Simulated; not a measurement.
# SnH4, PBE: a self-consistent calculation at fixed positions

Program: an electronic-structure code (development build), plane waves with its own PAW datasets. The system is an isolated atom, molecule or cluster in a periodic box.

## Input

Lengths are in Å, energies in eV and positions fractional. Keys for the starting density, mixing and convergence are left out.

```yaml
crystal:
  lattice:
    - [12.85187, 0.0, 0.0]
    - [0.0, 12.916477, 0.0]
    - [0.0, 0.0, 12.330971]
  atoms:
    - { symbol: Sn, position: [0.488574344, 0.506659794, 0.490836387] }
    - { symbol: H, position: [0.395432377, 0.487260572, 0.587863299] }
    - { symbol: H, position: [0.604567623, 0.528137163, 0.553663569] }
    - { symbol: H, position: [0.495327923, 0.393454466, 0.412136701] }
    - { symbol: H, position: [0.457341485, 0.606545534, 0.413873296] }
kpoints:
  mp_grid: { grid: [1, 1, 1], shift: [0.0, 0.0, 0.0] }
magnetization:
  spin_polarized: false
scf:
  occupations: { method: methfessel_paxton, width: 0.1376 }
  lower_state_search: "off"
hamiltonian:
  pseudopotentials: { kind: paw }
  xc: pbe
basis:
  ecutwfc: 420
```

## Result

- Free energy: -6086.3321 eV per cell, -1217.2664 eV per atom (its zero depends on the PAW datasets)
- Energy extrapolated to zero smearing: -6086.3321 eV per cell
- Valence electrons: 18
- k-points at the start of the run: 1
- Spin: not polarised

Electrons near each atom are the smooth valence density's integral over a sphere (radii in Å: Sn 1.40, H 0.66). The spheres may overlap, only waves up to 11 Å⁻¹ are summed, and the values aren't ionic charges.

| Atom | Electrons |
|---|---|
| Sn 1 | 12.62 |
| H 2 | 0.66 |
| H 3 | 0.66 |
| H 4 | 0.64 |
| H 5 | 0.68 |

Long-wave Fourier components of the smooth valence density, as its integral over the cell times exp(-iG·r), in electrons:

| h k l | d, Å | Re | Im |
|---|---|---|---|
| 0 1 0 | 12.916 | -16.9 | 0.64 |
| 1 0 0 | 12.852 | -16.9 | -1.26 |
| 0 0 1 | 12.331 | -16.8 | -0.95 |
| 1 1 0 | 9.110 | 16.0 | 0.58 |
| 1 -1 0 | 9.110 | 15.9 | 1.74 |
| 0 1 1 | 8.919 | 15.9 | 0.07 |
| 0 1 -1 | 8.919 | 15.9 | -1.32 |
| 1 0 1 | 8.898 | 15.8 | 2.20 |
| 1 0 -1 | 8.898 | 15.9 | 0.03 |
| 1 1 1 | 7.327 | -15.0 | -1.44 |
| 1 1 -1 | 7.327 | -15.1 | 0.51 |
| 1 -1 1 | 7.327 | -14.9 | -2.29 |
| 1 -1 -1 | 7.327 | -15.0 | -0.90 |
| 0 2 0 | 6.458 | 14.3 | -1.17 |

This state isn't known to be the ground state.
